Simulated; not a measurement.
# BiNaF6, r2SCAN: a self-consistent calculation at fixed positions

Program: an electronic-structure code (development build), plane waves with its own PAW datasets. The cell is strained, with displaced atoms. It was generated, and needn't be a real material.

## Input

Lengths are in Å, energies in eV and positions fractional. Keys for the starting density, mixing and convergence are left out.

```yaml
crystal:
  lattice:
    - [5.541743, -0.058371, 0.03443]
    - [-2.821422, 4.755245, 0.061018]
    - [0.06552, -3.067218, 5.016379]
  atoms:
    - { symbol: Bi, position: [0.004557, 0.00787, 0.008225] }
    - { symbol: Na, position: [0.485303, 0.006565, 0.498806] }
    - { symbol: F, position: [0.391743, 0.21389, 0.243296] }
    - { symbol: F, position: [0.019812, 0.423259, 0.237637] }
    - { symbol: F, position: [0.812587, 0.835576, 0.240274] }
    - { symbol: F, position: [0.592511, 0.786907, 0.770417] }
    - { symbol: F, position: [0.968532, 0.575142, 0.76815] }
    - { symbol: F, position: [0.188307, 0.153465, 0.760361] }
kpoints:
  mp_grid: { grid: [4, 5, 4], shift: [0.0, 0.5, 0.5] }
magnetization:
  spin_polarized: false
scf:
  occupations: { method: fermi_dirac }
  lower_state_search: "off"
hamiltonian:
  pseudopotentials: { kind: paw }
  xc: r2scan
basis:
  ecutwfc: 500
```

## Result

- Free energy: -18759.0176 eV per cell, -2344.8772 eV per atom (its zero depends on the PAW datasets)
- Energy extrapolated to zero smearing: -18759.0176 eV per cell
- Valence electrons: 66
- k-points at the start of the run: 40
- Spin: not polarised

Electrons near each atom are the smooth valence density's integral over a sphere (radii in Å: Bi 1.40, Na 1.40, F 0.96). The spheres may overlap, only waves up to 11 Å⁻¹ are summed, and the values aren't ionic charges.

| Atom | Electrons |
|---|---|
| Bi 1 | 13.13 |
| Na 2 | 8.13 |
| F 3 | 6.71 |
| F 4 | 6.69 |
| F 5 | 6.71 |
| F 6 | 6.67 |
| F 7 | 6.68 |
| F 8 | 6.72 |

Long-wave Fourier components of the smooth valence density, as the integral over the cell of the density times exp(-iG·r), in electrons:

| h k l | d, Å | Re | Im |
|---|---|---|---|
| 0 0 1 | 5.066 | 6.56 | -0.67 |
| 1 -1 0 | 4.606 | 10.4 | -1.32 |
| 1 0 0 | 4.557 | 10.2 | -1.03 |
| 0 1 -1 | 4.469 | 10.0 | 0.65 |
| 0 1 0 | 4.073 | 15.6 | -0.59 |
| 1 -1 1 | 4.063 | 15.4 | 0.60 |
| 1 0 -1 | 3.969 | 15.3 | 1.63 |
| 1 0 1 | 3.004 | 16.8 | -0.06 |
| 1 -1 -1 | 2.993 | 16.0 | 2.06 |
| 0 1 -2 | 2.914 | 16.8 | 0.15 |
| 2 -1 0 | 2.770 | -0.65 | -0.10 |
| 1 -2 1 | 2.763 | 0.06 | 1.78 |
| 1 1 -1 | 2.713 | -0.58 | -0.73 |
| 0 1 1 | 2.596 | -5.98 | 0.32 |

This state isn't known to be the ground state.
